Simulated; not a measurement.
# Rb3Au3Te2, r2SCAN with spin-orbit coupling: a self-consistent calculation at fixed positions

Program: an electronic-structure code (development build), plane waves with its own PAW datasets. The cell is a known structure type with other elements put in, then strained and with its atoms displaced. It was generated, and needn't be a real material.

## Input

Lengths are in Å, energies in eV and positions fractional. Keys for the starting density, mixing and convergence are left out.

```yaml
crystal:
  lattice:
    - [3.415404, 5.729301, -0.073041]
    - [-3.123931, 5.561019, -0.050803]
    - [-3.246043, 1.717341, 7.171053]
  atoms:
    - { symbol: Rb, position: [0.531621, 0.00664, 0.502131] }
    - { symbol: Rb, position: [0.104342, 0.800325, 0.25882] }
    - { symbol: Rb, position: [0.898702, 0.171431, 0.719979] }
    - { symbol: Au, position: [0.522206, 0.48076, 0.006813] }
    - { symbol: Au, position: [0.062507, 0.46062, 0.976102] }
    - { symbol: Au, position: [0.474368, 0.011986, 0.041573] }
    - { symbol: Te, position: [0.335394, 0.511945, 0.716434] }
    - { symbol: Te, position: [0.763291, 0.476309, 0.249333] }
kpoints:
  mp_grid: { grid: [3, 4, 3], shift: [0.0, 0.5, 0.5] }
magnetization:
  noncollinear: true
  spin_orbit: true
scf:
  occupations: { method: gaussian, width: 0.0427 }
hamiltonian:
  pseudopotentials: { kind: paw_fr }
  xc: r2scan
basis:
  ecutwfc: 500
```

## Result

- Free energy: -63207.1746 eV per cell, -7900.8968 eV per atom (its zero depends on the PAW datasets)
- Energy extrapolated to zero smearing: -63207.1732 eV per cell
- Valence electrons: 116
- k-points at the start of the run: 18
- Spin: spinor wavefunctions, with every site's spin moment under 0.01 μB

Electrons near each atom are the smooth valence density's integral over a sphere (radii in Å: Rb 1.40, Au 1.40, Te 1.40). The spheres may overlap, only waves up to 11 Å⁻¹ are summed, and the values aren't ionic charges.

| Atom | Electrons |
|---|---|
| Rb 1 | 7.45 |
| Rb 2 | 7.48 |
| Rb 3 | 7.49 |
| Au 4 | 18.00 |
| Au 5 | 17.83 |
| Au 6 | 17.85 |
| Te 7 | 14.27 |
| Te 8 | 14.25 |

Long-wave Fourier components of the smooth valence density, as its integral over the cell times exp(-iG·r), in electrons:

| h k l | d, Å | Re | Im |
|---|---|---|---|
| 0 0 1 | 7.179 | 39.1 | -2.99 |
| 1 0 0 | 5.562 | -18.8 | -3.63 |
| 1 1 0 | 5.484 | -2.33 | 0.70 |
| 0 1 1 | 5.350 | -11.2 | -10.9 |
| 1 0 -1 | 5.130 | -26.2 | -4.97 |
| 1 1 1 | 4.951 | -29.4 | 4.98 |
| 0 1 0 | 4.931 | -29.4 | -7.71 |
| 1 1 -1 | 3.937 | 5.05 | -9.46 |
| 1 0 1 | 3.909 | 5.80 | -5.54 |
| 0 1 2 | 3.847 | 6.35 | -11.9 |
| 0 0 2 | 3.590 | 12.4 | -9.95 |
| 1 0 -2 | 3.482 | -19.1 | -18.4 |
| 0 1 -1 | 3.408 | -22.3 | -1.34 |
| 1 1 2 | 3.387 | -27.6 | 1.50 |

This state isn't known to be the ground state.
